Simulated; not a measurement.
# MnSe, HSE06: a self-consistent calculation at fixed positions

Program: an electronic-structure code (development build), plane waves with its own PAW datasets. The cell is strained, with displaced atoms. It was generated, and needn't be a real material.

## Input

Lengths are in Å, energies in eV and positions fractional. Keys for the starting density, mixing and convergence are left out.

```yaml
crystal:
  lattice:
    - [0.010377, 2.70166, 2.697888]
    - [2.729529, -0.010885, 2.71915]
    - [2.726743, 2.720136, -0.008099]
  atoms:
    - { symbol: Mn, position: [0.979305, 0.979657, 0.040844], spin: 4.5 }
    - { symbol: Se, position: [0.498437, 0.502712, 0.502341], spin: 0.0 }
kpoints:
  mp_grid: { grid: [6, 6, 6], shift: [0, 0, 0] }
magnetization:
  spin_polarized: true
scf:
  occupations: { method: fermi_dirac, width: 0.0559 }
hamiltonian:
  pseudopotentials: { kind: paw }
  xc: hse06
basis:
  ecutwfc: 420
```

## Result

- Free energy: -9370.4936 eV per cell, -4685.2468 eV per atom (its zero depends on the PAW datasets)
- Energy extrapolated to zero smearing: -9370.4936 eV per cell
- Valence electrons: 31
- k-points at the start of the run: 112
- Spin: collinear
- Total spin moment of the cell: about 5.0 μB

Electrons near each atom are the smooth valence density's integral over a sphere (radii in Å: Mn 1.40, Se 1.40). The spheres may overlap, only waves up to 11 Å⁻¹ are summed, and the values aren't ionic charges. The spin moments are the program's own, from other spheres that don't overlap.

| Atom | Electrons | Spin moment, μB |
|---|---|---|
| Mn 1 | 13.86 | 4.51 |
| Se 2 | 15.23 | 0.11 |

Long-wave Fourier components of the smooth valence density, as its integral over the cell times exp(-iG·r), in electrons:

| h k l | d, Å | Re | Im |
|---|---|---|---|
| 0 1 0 | 3.151 | -0.80 | 1.56 |
| 0 0 1 | 3.147 | -1.06 | -2.54 |
| 1 1 1 | 3.134 | -0.71 | 0.26 |
| 1 0 0 | 3.118 | -0.79 | 1.27 |
| 0 1 1 | 2.723 | 19.8 | -1.57 |
| 1 0 1 | 2.716 | 19.8 | -1.28 |
| 1 1 0 | 2.712 | 19.5 | 2.40 |
| 0 1 -1 | 1.930 | 14.3 | 2.74 |
| 1 2 1 | 1.926 | 14.7 | 0.65 |
| 1 1 2 | 1.926 | 14.5 | -2.12 |
| 1 -1 0 | 1.920 | 14.7 | 0.21 |
| 1 0 -1 | 1.917 | 14.1 | 2.93 |
| 2 1 1 | 1.909 | 14.6 | 0.86 |
| 0 2 1 | 1.644 | -0.13 | 0.32 |

This state isn't known to be the ground state.
